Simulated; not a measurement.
# Ga11Ce2, a composed functional: a self-consistent calculation at fixed positions

Program: an electronic-structure code (development build), plane waves with its own PAW datasets. The cell is a crystal's, with a point defect. It was generated, and needn't be a real material.

## Input

Lengths are in Å, energies in eV and positions fractional. Keys for the starting density, mixing and convergence are left out.

```yaml
crystal:
  lattice:
    - [6.154326, -0.046141, -0.073004]
    - [-0.046141, 6.018276, 0.155204]
    - [-0.092558, 0.196775, 7.732322]
  atoms:
    - { symbol: Ga, position: [0.004868, 0.964546, 0.186552] }
    - { symbol: Ga, position: [0.981359, 0.012542, 0.840767] }
    - { symbol: Ga, position: [0.506665, 0.500427, 0.162323] }
    - { symbol: Ga, position: [0.289034, 0.796221, 0.379602] }
    - { symbol: Ga, position: [0.227792, 0.244773, 0.34916] }
    - { symbol: Ga, position: [0.659555, 0.194746, 0.342593] }
    - { symbol: Ga, position: [0.768459, 0.718842, 0.340704] }
    - { symbol: Ga, position: [0.301871, 0.196148, 0.626307] }
    - { symbol: Ga, position: [0.19651, 0.654956, 0.654065] }
    - { symbol: Ga, position: [0.696397, 0.809745, 0.67608] }
    - { symbol: Ga, position: [0.842441, 0.304373, 0.64229] }
    - { symbol: Ce, position: [0.997863, 0.511768, 0.999474] }
    - { symbol: Ce, position: [0.510604, 0.009635, 0.001331] }
kpoints:
  mp_grid: { grid: [3, 3, 3], shift: [0.5, 0.0, 0.0] }
magnetization:
  spin_polarized: false
scf:
  occupations: { method: fermi_dirac, width: 0.073 }
  lower_state_search: "off"
hamiltonian:
  pseudopotentials: { kind: paw }
  xc: { exchange: pbe, correlation: lda }
basis:
  ecutwfc: 420
```

## Result

- Free energy: -55276.6642 eV per cell, -4252.0511 eV per atom (its zero depends on the PAW datasets)
- Energy extrapolated to zero smearing: -55276.4934 eV per cell
- Valence electrons: 167
- k-points at the start of the run: 14
- Spin: not polarised

Electrons near each atom are the smooth valence density's integral over a sphere (radii in Å: Ga 1.40, Ce 1.40). The spheres may overlap, only waves up to 11 Å⁻¹ are summed, and the values aren't ionic charges.

| Atom | Electrons |
|---|---|
| Ga 1 | 12.30 |
| Ga 2 | 12.21 |
| Ga 3 | 12.17 |
| Ga 4 | 12.11 |
| Ga 5 | 12.30 |
| Ga 6 | 12.05 |
| Ga 7 | 12.10 |
| Ga 8 | 12.09 |
| Ga 9 | 11.99 |
| Ga 10 | 11.94 |
| Ga 11 | 11.97 |
| Ce 12 | 9.33 |
| Ce 13 | 9.32 |

Long-wave Fourier components of the smooth valence density, as its integral over the cell times exp(-iG·r), in electrons:

| h k l | d, Å | Re | Im |
|---|---|---|---|
| 0 0 1 | 7.723 | -19.7 | -10.9 |
| 1 0 0 | 6.152 | 8.17 | -0.51 |
| 0 1 0 | 6.012 | 14.5 | 0.33 |
| 1 0 -1 | 4.868 | 7.05 | -7.65 |
| 0 1 1 | 4.866 | 2.96 | 6.40 |
| 1 0 1 | 4.759 | 5.66 | 22.3 |
| 0 1 -1 | 4.631 | 1.82 | 0.22 |
| 1 -1 0 | 4.331 | 12.6 | -0.85 |
| 1 1 0 | 4.270 | 3.58 | 4.03 |
| 1 -1 -1 | 3.866 | 20.2 | 14.2 |
| 0 0 2 | 3.862 | -26.5 | -6.58 |
| 1 1 1 | 3.769 | 9.70 | -7.25 |
| 1 1 -1 | 3.705 | 6.82 | 13.4 |
| 1 -1 1 | 3.695 | -7.07 | -13.1 |

This state isn't known to be the ground state.
